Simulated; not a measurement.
# VO, a composed functional: a self-consistent calculation at fixed positions

Program: an electronic-structure code (development build), plane waves with its own PAW datasets. The cell is a known structure type with other elements put in, at an estimated volume. It was generated, and needn't be a real material.

## Input

Lengths are in Å, energies in eV and positions fractional. Keys for the starting density, mixing and convergence are left out.

```yaml
crystal:
  lattice:
    - [0.0, 2.106486, 2.106486]
    - [2.106486, 0.0, 2.106486]
    - [2.106486, 2.106486, 0.0]
  atoms:
    - { symbol: V, position: [0.0, 0.0, 0.0], spin: 2.0 }
    - { symbol: O, position: [0.5, 0.5, 0.5], spin: 0.0 }
kpoints:
  mp_grid: { grid: [7, 7, 7], shift: [0, 0, 0] }
magnetization:
  spin_polarized: true
scf:
  occupations: { method: fermi_dirac, width: 0.0177 }
hamiltonian:
  pseudopotentials: { kind: paw }
  xc: { preset: r2scan0, exx: 0.069 }
basis:
  ecutwfc: 500
```

## Result

- Free energy: -3486.5592 eV per cell, -1743.2796 eV per atom (its zero depends on the PAW datasets)
- Energy extrapolated to zero smearing: -3486.5589 eV per cell
- Valence electrons: 19
- k-points at the start of the run: 20
- Spin: collinear
- Total spin moment of the cell: about 3.0 μB

Electrons near each atom are the smooth valence density's integral over a sphere (radii in Å: V 1.40, O 0.95). The spheres may overlap, only waves up to 11 Å⁻¹ are summed, and the values aren't ionic charges. The spin moments are the program's own, from other spheres that don't overlap.

| Atom | Electrons | Spin moment, μB |
|---|---|---|
| V 1 | 12.65 | 2.23 |
| O 2 | 5.87 | 0.13 |

Long-wave Fourier components of the smooth valence density, as its integral over the cell times exp(-iG·r), in electrons:

| h k l | d, Å | Re | Im |
|---|---|---|---|
| 0 0 1 | 2.432 | 3.34 | 0.00 |
| 0 1 0 | 2.432 | 3.34 | 0.00 |
| 1 0 0 | 2.432 | 3.34 | 0.00 |
| 1 1 1 | 2.432 | 3.34 | 0.00 |
| 0 1 1 | 2.107 | 9.49 | 0.00 |
| 1 0 1 | 2.107 | 9.49 | 0.00 |
| 1 1 0 | 2.107 | 9.49 | 0.00 |
| 0 1 -1 | 1.490 | 5.56 | 0.00 |
| 1 0 -1 | 1.490 | 5.56 | 0.00 |
| 1 1 2 | 1.490 | 5.56 | 0.00 |
| 1 -1 0 | 1.490 | 5.56 | 0.00 |
| 1 2 1 | 1.490 | 5.56 | 0.00 |
| 2 1 1 | 1.490 | 5.56 | 0.00 |
| 0 1 2 | 1.270 | 1.46 | 0.00 |

This state isn't known to be the ground state. A hybrid can settle in a wrong state on a partly filled d or f shell, so these values are doubtful.
